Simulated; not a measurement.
# Rh3Bi3, r2SCAN with spin-orbit coupling: a self-consistent calculation at fixed positions

Program: an electronic-structure code (development build), plane waves with its own PAW datasets. The cell is a known structure type with other elements put in, then strained and with its atoms displaced. It was generated, and needn't be a real material.

## Input

Lengths are in Å, energies in eV and positions fractional. Keys for the starting density, mixing and convergence are left out.

```yaml
crystal:
  lattice:
    - [2.893307, 5.023086, -0.001973]
    - [-2.925921, 5.041916, -0.00987]
    - [0.006158, -0.005332, 4.540879]
  atoms:
    - { symbol: Rh, position: [0.512861, 0.492339, 0.007938], spin: 1, spin_axis: [0.00136, -0.00117, 1.0] }
    - { symbol: Rh, position: [0.488268, 0.015721, 0.027406], spin: 1, spin_axis: [0.00136, -0.00117, 1.0] }
    - { symbol: Rh, position: [0.0241, 0.495321, 0.993095], spin: 1, spin_axis: [0.00136, -0.00117, 1.0] }
    - { symbol: Bi, position: [0.309364, 0.352006, 0.508427] }
    - { symbol: Bi, position: [0.675985, 0.672105, 0.473052] }
    - { symbol: Bi, position: [0.999036, 0.99287, 0.011313] }
kpoints:
  mp_grid: { grid: [4, 4, 4], shift: [0.5, 0.5, 0.0] }
magnetization:
  noncollinear: true
  spin_orbit: true
scf:
  occupations: { method: fermi_dirac, width: 0.0387 }
hamiltonian:
  pseudopotentials: { kind: paw_fr }
  xc: r2scan
basis:
  ecutwfc: 500
```

## Result

- Free energy: -56356.6910 eV per cell, -9392.7818 eV per atom (its zero depends on the PAW datasets)
- Energy extrapolated to zero smearing: -56356.6814 eV per cell
- Valence electrons: 96
- k-points at the start of the run: 64
- Spin: spinor wavefunctions, with every site's spin moment under 0.01 μB

Electrons near each atom are the smooth valence density's integral over a sphere (radii in Å: Rh 1.40, Bi 1.40). The spheres may overlap, only waves up to 11 Å⁻¹ are summed, and the values aren't ionic charges.

| Atom | Electrons |
|---|---|
| Rh 1 | 16.24 |
| Rh 2 | 16.28 |
| Rh 3 | 16.36 |
| Bi 4 | 12.99 |
| Bi 5 | 12.95 |
| Bi 6 | 12.85 |

Long-wave Fourier components of the smooth valence density, as its integral over the cell times exp(-iG·r), in electrons:

| h k l | d, Å | Re | Im |
|---|---|---|---|
| 0 1 0 | 5.052 | -15.1 | -1.07 |
| 1 1 0 | 5.032 | -15.4 | 2.60 |
| 1 0 0 | 5.024 | -12.2 | -2.42 |
| 0 0 1 | 4.541 | 30.3 | -4.52 |
| 0 1 -1 | 3.383 | 4.80 | -0.14 |
| 1 1 -1 | 3.375 | 8.67 | 0.50 |
| 0 1 1 | 3.371 | 7.77 | -4.43 |
| 1 0 1 | 3.371 | 6.10 | 1.78 |
| 1 1 1 | 3.367 | 5.44 | 2.33 |
| 1 0 -1 | 3.367 | 2.61 | -4.21 |
| 1 2 0 | 2.915 | 12.4 | -0.74 |
| 1 -1 0 | 2.910 | 12.3 | 0.29 |
| 2 1 0 | 2.898 | 12.5 | 5.22 |
| 0 2 0 | 2.526 | 28.1 | 1.01 |

This state isn't known to be the ground state.
